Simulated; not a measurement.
# TbIrO6K2, a composed functional: a self-consistent calculation at fixed positions

Program: an electronic-structure code (development build), plane waves with its own PAW datasets. The cell is a known structure type with other elements put in, then strained and with its atoms displaced. It was generated, and needn't be a real material.

## Input

Lengths are in Å, energies in eV and positions fractional. Keys for the starting density, mixing and convergence are left out.

```yaml
crystal:
  lattice:
    - [-0.047256, 4.197942, 4.250349]
    - [4.231669, -0.021185, 4.224278]
    - [4.209336, 4.149537, 0.001148]
  atoms:
    - { symbol: Tb, position: [0.498706, 0.482908, 0.509875] }
    - { symbol: Ir, position: [0.97842, 0.020372, 0.981122] }
    - { symbol: O, position: [0.739132, 0.241836, 0.238416] }
    - { symbol: O, position: [0.212347, 0.800977, 0.19876] }
    - { symbol: O, position: [0.264261, 0.743626, 0.762762] }
    - { symbol: O, position: [0.744056, 0.215326, 0.792667] }
    - { symbol: O, position: [0.221584, 0.255056, 0.7692] }
    - { symbol: O, position: [0.767956, 0.76914, 0.244313] }
    - { symbol: K, position: [0.240352, 0.25206, 0.253574] }
    - { symbol: K, position: [0.734306, 0.753978, 0.806607] }
kpoints:
  mp_grid: { grid: [4, 4, 4], shift: [0.0, 0.0, 0.0] }
magnetization:
  spin_polarized: false
scf:
  occupations: { method: fermi_dirac }
  lower_state_search: "off"
hamiltonian:
  pseudopotentials: { kind: paw }
  xc: { exchange: { b88: 0.13, rpbe: 0.87 }, correlation: pbe }
basis:
  ecutwfc: 420
```

## Result

- Free energy: -28403.8914 eV per cell, -2840.3891 eV per atom (its zero depends on the PAW datasets)
- Energy extrapolated to zero smearing: -28403.4910 eV per cell
- Valence electrons: 90
- k-points at the start of the run: 36
- Spin: not polarised

Electrons near each atom are the smooth valence density's integral over a sphere (radii in Å: Tb 1.40, Ir 1.40, O 0.95, K 1.40). The spheres may overlap, only waves up to 11 Å⁻¹ are summed, and the values aren't ionic charges.

| Atom | Electrons |
|---|---|
| Tb 1 | 17.05 |
| Ir 2 | 16.67 |
| O 3 | 5.61 |
| O 4 | 5.63 |
| O 5 | 5.57 |
| O 6 | 5.77 |
| O 7 | 5.62 |
| O 8 | 5.61 |
| K 9 | 7.85 |
| K 10 | 7.87 |

Long-wave Fourier components of the smooth valence density, as its integral over the cell times exp(-iG·r), in electrons:

| h k l | d, Å | Re | Im |
|---|---|---|---|
| 1 0 0 | 4.921 | -0.48 | 1.81 |
| 0 1 0 | 4.881 | 1.60 | -3.44 |
| 1 1 1 | 4.849 | 0.26 | 1.19 |
| 0 0 1 | 4.846 | 5.14 | 2.09 |
| 0 1 1 | 4.244 | 24.5 | 1.23 |
| 1 1 0 | 4.237 | 24.0 | 2.66 |
| 1 0 1 | 4.184 | 24.9 | 1.88 |
| 1 0 -1 | 3.007 | 21.8 | 3.99 |
| 1 -1 0 | 3.004 | 22.6 | 2.26 |
| 1 2 1 | 2.990 | 22.1 | 1.68 |
| 2 1 1 | 2.986 | 22.4 | 1.19 |
| 0 1 -1 | 2.967 | 22.8 | 2.62 |
| 1 1 2 | 2.955 | 21.7 | -3.25 |
| 1 -1 -1 | 2.573 | 1.53 | 2.34 |

This state isn't known to be the ground state.
